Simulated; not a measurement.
# Te10Hf2, PBE: a self-consistent calculation at fixed positions

Program: an electronic-structure code (development build), plane waves with its own PAW datasets. The cell is strained, with displaced atoms. It was generated, and needn't be a real material.

## Input

Lengths are in Å, energies in eV and positions fractional. Keys for the starting density, mixing and convergence are left out.

```yaml
crystal:
  lattice:
    - [3.978049, -0.024027, -0.037921]
    - [2.032831, -7.217318, -0.002246]
    - [0.131004, 0.03167, -13.582179]
  atoms:
    - { symbol: Te, position: [0.645813, 0.673892, 0.751468] }
    - { symbol: Te, position: [0.321899, 0.342101, 0.248429] }
    - { symbol: Te, position: [0.222126, 0.573671, 0.568569] }
    - { symbol: Te, position: [0.797535, 0.420853, 0.059182] }
    - { symbol: Te, position: [0.787349, 0.408141, 0.433093] }
    - { symbol: Te, position: [0.197454, 0.582631, 0.931614] }
    - { symbol: Hf, position: [0.317822, 0.365331, 0.749309] }
    - { symbol: Hf, position: [0.683091, 0.629931, 0.241994] }
    - { symbol: Te, position: [0.925541, 0.139198, 0.85385] }
    - { symbol: Te, position: [0.083032, 0.858862, 0.353249] }
    - { symbol: Te, position: [0.063505, 0.859629, 0.151072] }
    - { symbol: Te, position: [0.935144, 0.139987, 0.648466] }
kpoints:
  mp_grid: { grid: [5, 3, 2], shift: [0.0, 0.0, 0.0] }
magnetization:
  spin_polarized: false
scf:
  occupations: { method: fermi_dirac }
  lower_state_search: "off"
hamiltonian:
  pseudopotentials: { kind: paw }
  xc: pbe
basis:
  ecutwfc: 420
```

## Result

- Free energy: -101247.2933 eV per cell, -8437.2744 eV per atom (its zero depends on the PAW datasets)
- Energy extrapolated to zero smearing: -101247.2689 eV per cell
- Valence electrons: 212
- k-points at the start of the run: 16
- Spin: not polarised

Electrons near each atom are the smooth valence density's integral over a sphere (radii in Å: Te 1.40, Hf 1.40). The spheres may overlap, only waves up to 11 Å⁻¹ are summed, and the values aren't ionic charges.

| Atom | Electrons |
|---|---|
| Te 1 | 14.10 |
| Te 2 | 14.15 |
| Te 3 | 14.06 |
| Te 4 | 14.09 |
| Te 5 | 14.03 |
| Te 6 | 14.08 |
| Hf 7 | 23.98 |
| Hf 8 | 23.99 |
| Te 9 | 14.12 |
| Te 10 | 14.11 |
| Te 11 | 14.16 |
| Te 12 | 14.13 |

Long-wave Fourier components of the smooth valence density, as its integral over the cell times exp(-iG·r), in electrons:

| h k l | d, Å | Re | Im |
|---|---|---|---|
| 0 0 1 | 13.580 | 1.59 | 0.81 |
| 0 1 0 | 7.205 | -59.9 | -0.77 |
| 0 0 2 | 6.790 | -53.5 | -1.31 |
| 0 1 -1 | 6.377 | -35.2 | 1.24 |
| 0 1 1 | 6.352 | 32.6 | 2.63 |
| 0 1 -2 | 4.953 | 1.50 | -3.57 |
| 0 1 2 | 4.930 | 4.47 | -0.04 |
| 0 0 3 | 4.527 | -2.08 | 1.34 |
| 1 1 0 | 3.846 | 25.7 | -0.83 |
| 0 1 -3 | 3.841 | 19.3 | -1.04 |
| 0 1 3 | 3.825 | -18.0 | -5.04 |
| 1 0 0 | 3.822 | 23.7 | -1.63 |
| 1 1 1 | 3.717 | -21.7 | -0.19 |
| 1 0 1 | 3.698 | 20.5 | 0.73 |

This state isn't known to be the ground state.
